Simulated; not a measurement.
# Sb2Ni2, PBE: a self-consistent calculation at fixed positions

Program: an electronic-structure code (development build), plane waves with its own PAW datasets. The system is an isolated atom, molecule or cluster in a periodic box.

## Input

Lengths are in Å, energies in eV and positions fractional. Keys for the starting density, mixing and convergence are left out.

```yaml
crystal:
  lattice:
    - [12.363484, 0.0, 0.0]
    - [0.0, 15.187253, 0.0]
    - [0.0, 0.0, 12.418606]
  atoms:
    - { symbol: Sb, position: [0.52886208, 0.535821523, 0.583510769] }
    - { symbol: Ni, position: [0.591140752, 0.49125244, 0.407044473], spin: 2 }
    - { symbol: Ni, position: [0.408859248, 0.667160013, 0.592955527], spin: 2 }
    - { symbol: Sb, position: [0.5344834, 0.332839987, 0.439122507] }
kpoints:
  mp_grid: { grid: [1, 1, 1], shift: [0.0, 0.0, 0.0] }
magnetization:
  spin_polarized: true
scf:
  occupations: { method: fermi_dirac, width: 0.0146 }
hamiltonian:
  pseudopotentials: { kind: paw }
  xc: pbe
basis:
  ecutwfc: 420
```

## Result

- Free energy: -24640.4488 eV per cell, -6160.1122 eV per atom (its zero depends on the PAW datasets)
- Energy extrapolated to zero smearing: -24640.4388 eV per cell
- Valence electrons: 66
- k-points at the start of the run: 1
- Spin: collinear
- Total spin moment of the cell: about 3.1 μB

Electrons near each atom are the smooth valence density's integral over a sphere (radii in Å: Sb 1.40, Ni 1.38). The spheres may overlap, only waves up to 11 Å⁻¹ are summed, and the values aren't ionic charges. The spin moments are the program's own, from other spheres that don't overlap.

| Atom | Electrons | Spin moment, μB |
|---|---|---|
| Sb 1 | 13.02 | 0.03 |
| Ni 2 | 17.29 | 0.47 |
| Ni 3 | 17.04 | 0.87 |
| Sb 4 | 12.90 | 0.39 |

Long-wave Fourier components of the smooth valence density, as its integral over the cell times exp(-iG·r), in electrons:

| h k l | d, Å | Re | Im |
|---|---|---|---|
| 0 1 0 | 15.187 | -48.1 | 4.94 |
| 0 0 1 | 12.419 | -55.3 | 1.86 |
| 1 0 0 | 12.364 | -57.9 | 5.72 |
| 0 1 1 | 9.614 | 25.2 | -2.67 |
| 0 1 -1 | 9.614 | 55.1 | -3.67 |
| 1 1 0 | 9.588 | 53.0 | -11.7 |
| 1 -1 0 | 9.588 | 31.6 | -5.59 |
| 1 0 1 | 8.762 | 58.8 | -6.77 |
| 1 0 -1 | 8.762 | 38.6 | -3.19 |
| 0 2 0 | 7.594 | 13.8 | -7.02 |
| 1 1 1 | 7.589 | -38.2 | 11.9 |
| 1 1 -1 | 7.589 | -50.4 | 5.95 |
| 1 -1 1 | 7.589 | -46.3 | 2.82 |
| 1 -1 -1 | 7.589 | -6.41 | 8.35 |

A later search on this cell and these settings reached a state 2.4 meV per atom lower, so the state above isn't the ground state.
